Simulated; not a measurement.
# Cr4S8Li4, PBE: a self-consistent calculation at fixed positions

Program: an electronic-structure code (development build), plane waves with its own PAW datasets. The cell is strained, with displaced atoms. It was generated, and needn't be a real material.

## Input

Lengths are in Å, energies in eV and positions fractional. Keys for the starting density, mixing and convergence are left out.

```yaml
crystal:
  lattice:
    - [5.23975, 3.094266, -0.124153]
    - [-3.346835, 5.935078, 0.151436]
    - [1.609088, 3.082696, 6.013435]
  atoms:
    - { symbol: Cr, position: [0.986875, 0.031167, 0.026087] }
    - { symbol: Cr, position: [0.988406, 0.462268, 0.028065] }
    - { symbol: Cr, position: [0.543326, 0.769188, 0.017845] }
    - { symbol: Cr, position: [0.499449, 0.215572, 0.000649] }
    - { symbol: S, position: [0.09041, 0.175564, 0.20001] }
    - { symbol: S, position: [0.088092, 0.699075, 0.238515] }
    - { symbol: S, position: [0.521317, 0.932064, 0.244142] }
    - { symbol: S, position: [0.601919, 0.4193, 0.174606] }
    - { symbol: S, position: [0.445437, 0.559659, 0.771031] }
    - { symbol: S, position: [0.455698, 0.092346, 0.746885] }
    - { symbol: S, position: [0.992634, 0.349058, 0.715054] }
    - { symbol: S, position: [0.882481, 0.796374, 0.802514] }
    - { symbol: Li, position: [0.234555, 0.615794, 0.500171] }
    - { symbol: Li, position: [0.274279, 0.120929, 0.475711] }
    - { symbol: Li, position: [0.693239, 0.857942, 0.556214] }
    - { symbol: Li, position: [0.768752, 0.368402, 0.498885] }
kpoints:
  mp_grid: { grid: [3, 3, 3], shift: [0.0, 0.5, 0.0] }
magnetization:
  spin_polarized: false
scf:
  occupations: { method: fermi_dirac }
  lower_state_search: "off"
hamiltonian:
  pseudopotentials: { kind: paw }
  xc: pbe
basis:
  ecutwfc: 420
```

## Result

- Free energy: -21555.1843 eV per cell, -1347.1990 eV per atom (its zero depends on the PAW datasets)
- Energy extrapolated to zero smearing: -21554.9139 eV per cell
- Valence electrons: 116
- k-points at the start of the run: 14
- Spin: not polarised

Electrons near each atom are the smooth valence density's integral over a sphere (radii in Å: Cr 1.40, S 1.32, Li 1.40). The spheres may overlap, only waves up to 11 Å⁻¹ are summed, and the values aren't ionic charges.

| Atom | Electrons |
|---|---|
| Cr 1 | 13.46 |
| Cr 2 | 13.62 |
| Cr 3 | 14.00 |
| Cr 4 | 13.75 |
| S 5 | 5.78 |
| S 6 | 5.32 |
| S 7 | 5.62 |
| S 8 | 5.56 |
| S 9 | 5.30 |
| S 10 | 5.38 |
| S 11 | 5.35 |
| S 12 | 5.61 |
| Li 13 | 3.23 |
| Li 14 | 2.82 |
| Li 15 | 2.98 |
| Li 16 | 2.84 |

Long-wave Fourier components of the smooth valence density, as the integral over the cell of the density times exp(-iG·r), in electrons:

| h k l | d, Å | Re | Im |
|---|---|---|---|
| 0 1 0 | 6.476 | 2.95 | -5.41 |
| 0 0 1 | 6.029 | 44.8 | -4.72 |
| 1 0 0 | 5.522 | -1.57 | 3.92 |
| 1 0 1 | 5.340 | -2.59 | 2.58 |
| 0 1 1 | 5.313 | 3.95 | -7.07 |
| 1 1 1 | 4.502 | -8.36 | -6.82 |
| 1 -1 0 | 4.460 | -2.11 | 4.08 |
| 1 1 0 | 3.984 | -10.1 | -4.97 |
| 0 1 -1 | 3.855 | 3.29 | -1.80 |
| 1 -1 1 | 3.821 | 2.11 | 5.47 |
| 1 0 -1 | 3.419 | 1.84 | 8.31 |
| 1 -1 -1 | 3.389 | 4.05 | 0.09 |
| 1 1 2 | 3.320 | -9.85 | -3.42 |
| 0 2 1 | 3.315 | -0.59 | -2.11 |

This state isn't known to be the ground state. Spin polarisation was switched off, and a magnetic state may lie much lower.
